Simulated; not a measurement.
# Ti8Te4, r2SCAN: a self-consistent calculation at fixed positions

Program: an electronic-structure code (development build), plane waves with its own PAW datasets. The cell is a known structure type with other elements put in, at an estimated volume. It was generated, and needn't be a real material.

## Input

Lengths are in Å, energies in eV and positions fractional. Keys for the starting density, mixing and convergence are left out.

```yaml
crystal:
  lattice:
    - [6.709204, 0.0, 0.0]
    - [0.0, 4.95356, 0.0]
    - [0.0, 0.0, 9.213051]
  atoms:
    - { symbol: Ti, position: [0.03433, 0.25, 0.70169] }
    - { symbol: Ti, position: [0.46567, 0.75, 0.20169] }
    - { symbol: Ti, position: [0.53433, 0.25, 0.79831] }
    - { symbol: Ti, position: [0.96567, 0.75, 0.29831] }
    - { symbol: Te, position: [0.22444, 0.25, 0.38657] }
    - { symbol: Te, position: [0.27556, 0.75, 0.88657] }
    - { symbol: Te, position: [0.72444, 0.25, 0.11343] }
    - { symbol: Te, position: [0.77556, 0.75, 0.61343] }
    - { symbol: Ti, position: [0.1739, 0.25, 0.06482] }
    - { symbol: Ti, position: [0.3261, 0.75, 0.56482] }
    - { symbol: Ti, position: [0.6739, 0.25, 0.43518] }
    - { symbol: Ti, position: [0.8261, 0.75, 0.93518] }
kpoints:
  mp_grid: { grid: [3, 4, 2], shift: [0.5, 0.5, 0.5] }
magnetization:
  spin_polarized: false
scf:
  occupations: { method: fermi_dirac }
  lower_state_search: "off"
hamiltonian:
  pseudopotentials: { kind: paw }
  xc: r2scan
basis:
  ecutwfc: 500
```

## Result

- Free energy: -48012.0106 eV per cell, -4001.0009 eV per atom (its zero depends on the PAW datasets)
- Energy extrapolated to zero smearing: -48011.7190 eV per cell
- Valence electrons: 160
- k-points at the start of the run: 4
- Spin: not polarised

Electrons near each atom are the smooth valence density's integral over a sphere (radii in Å: Ti 1.40, Te 1.40). The spheres may overlap, only waves up to 11 Å⁻¹ are summed, and the values aren't ionic charges.

| Atom | Electrons |
|---|---|
| Ti 1 | 10.43 |
| Ti 2 | 10.43 |
| Ti 3 | 10.43 |
| Ti 4 | 10.43 |
| Te 5 | 14.08 |
| Te 6 | 14.08 |
| Te 7 | 14.08 |
| Te 8 | 14.08 |
| Ti 9 | 10.49 |
| Ti 10 | 10.49 |
| Ti 11 | 10.49 |
| Ti 12 | 10.49 |

Long-wave Fourier components of the smooth valence density, as its integral over the cell times exp(-iG·r), in electrons:

| h k l | d, Å | Re | Im |
|---|---|---|---|
| 1 0 1 | 5.423 | -1.05 | 0.00 |
| 1 0 -1 | 5.423 | -1.05 | 0.00 |
| 0 0 2 | 4.606 | 2.17 | 0.00 |
| 0 1 1 | 4.363 | -11.0 | 0.00 |
| 0 1 -1 | 4.363 | 11.0 | 0.00 |
| 1 0 2 | 3.798 | 17.4 | 0.00 |
| 1 0 -2 | 3.798 | -17.4 | 0.00 |
| 1 1 1 | 3.658 | 7.65 | 0.00 |
| 1 1 -1 | 3.658 | 7.65 | 0.00 |
| 1 -1 1 | 3.658 | -7.65 | 0.00 |
| 1 -1 -1 | 3.658 | -7.65 | 0.00 |
| 2 0 0 | 3.355 | -28.8 | 0.00 |
| 2 0 1 | 3.152 | -6.06 | 0.00 |
| 2 0 -1 | 3.152 | 6.06 | 0.00 |

This state isn't known to be the ground state.
